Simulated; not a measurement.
# F6BaPb, PBEsol: a self-consistent calculation at fixed positions

Program: an electronic-structure code (development build), plane waves with its own PAW datasets. The cell is strained, with displaced atoms. It was generated, and needn't be a real material.

## Input

Lengths are in Å, energies in eV and positions fractional. Keys for the starting density, mixing and convergence are left out.

```yaml
crystal:
  lattice:
    - [4.839421, -0.007304, -0.009164]
    - [-0.582774, 4.86927, 0.018054]
    - [-0.583559, -0.639439, 4.769534]
  atoms:
    - { symbol: F, position: [0.30396, 0.26761, 0.859166] }
    - { symbol: F, position: [0.870394, 0.262547, 0.299267] }
    - { symbol: F, position: [0.279476, 0.842949, 0.261706] }
    - { symbol: F, position: [0.743829, 0.732522, 0.142605] }
    - { symbol: F, position: [0.722167, 0.132304, 0.726793] }
    - { symbol: F, position: [0.131976, 0.7268, 0.750571] }
    - { symbol: Ba, position: [0.497657, 0.492709, 0.516291] }
    - { symbol: Pb, position: [0.023053, 0.993177, 0.01157] }
kpoints:
  mp_grid: { grid: [4, 4, 4], shift: [0.0, 0.0, 0.5] }
magnetization:
  spin_polarized: false
scf:
  occupations: { method: fermi_dirac }
  lower_state_search: "off"
hamiltonian:
  pseudopotentials: { kind: paw }
  xc: pbesol
basis:
  ecutwfc: 420
```

## Result

- Free energy: -22422.7090 eV per cell, -2802.8386 eV per atom (its zero depends on the PAW datasets)
- Energy extrapolated to zero smearing: -22422.7090 eV per cell
- Valence electrons: 66
- k-points at the start of the run: 32
- Spin: not polarised

Electrons near each atom are the smooth valence density's integral over a sphere (radii in Å: F 0.96, Ba 1.40, Pb 1.40). The spheres may overlap, only waves up to 11 Å⁻¹ are summed, and the values aren't ionic charges.

| Atom | Electrons |
|---|---|
| F 1 | 6.73 |
| F 2 | 6.70 |
| F 3 | 6.79 |
| F 4 | 6.75 |
| F 5 | 6.71 |
| F 6 | 6.79 |
| Ba 7 | 7.44 |
| Pb 8 | 12.85 |

Long-wave Fourier components of the smooth valence density, as the integral over the cell of the density times exp(-iG·r), in electrons:

| h k l | d, Å | Re | Im |
|---|---|---|---|
| 0 1 0 | 4.827 | 9.13 | 0.70 |
| 0 0 1 | 4.771 | 8.85 | 0.09 |
| 1 0 0 | 4.759 | 8.06 | -1.19 |
| 1 -1 0 | 3.646 | 4.76 | -2.22 |
| 0 1 -1 | 3.637 | 4.64 | 3.43 |
| 1 0 -1 | 3.628 | 4.90 | -0.50 |
| 0 1 1 | 3.193 | 16.9 | 1.76 |
| 1 1 0 | 3.180 | 15.8 | 1.79 |
| 1 0 1 | 3.159 | 14.7 | -4.60 |
| 1 -1 -1 | 2.907 | 10.9 | -3.23 |
| 1 1 -1 | 2.893 | 14.0 | 1.37 |
| 1 -1 1 | 2.886 | 14.6 | -3.87 |
| 1 1 1 | 2.453 | -20.1 | 0.51 |
| 0 2 0 | 2.414 | -12.9 | -0.28 |

This state isn't known to be the ground state.
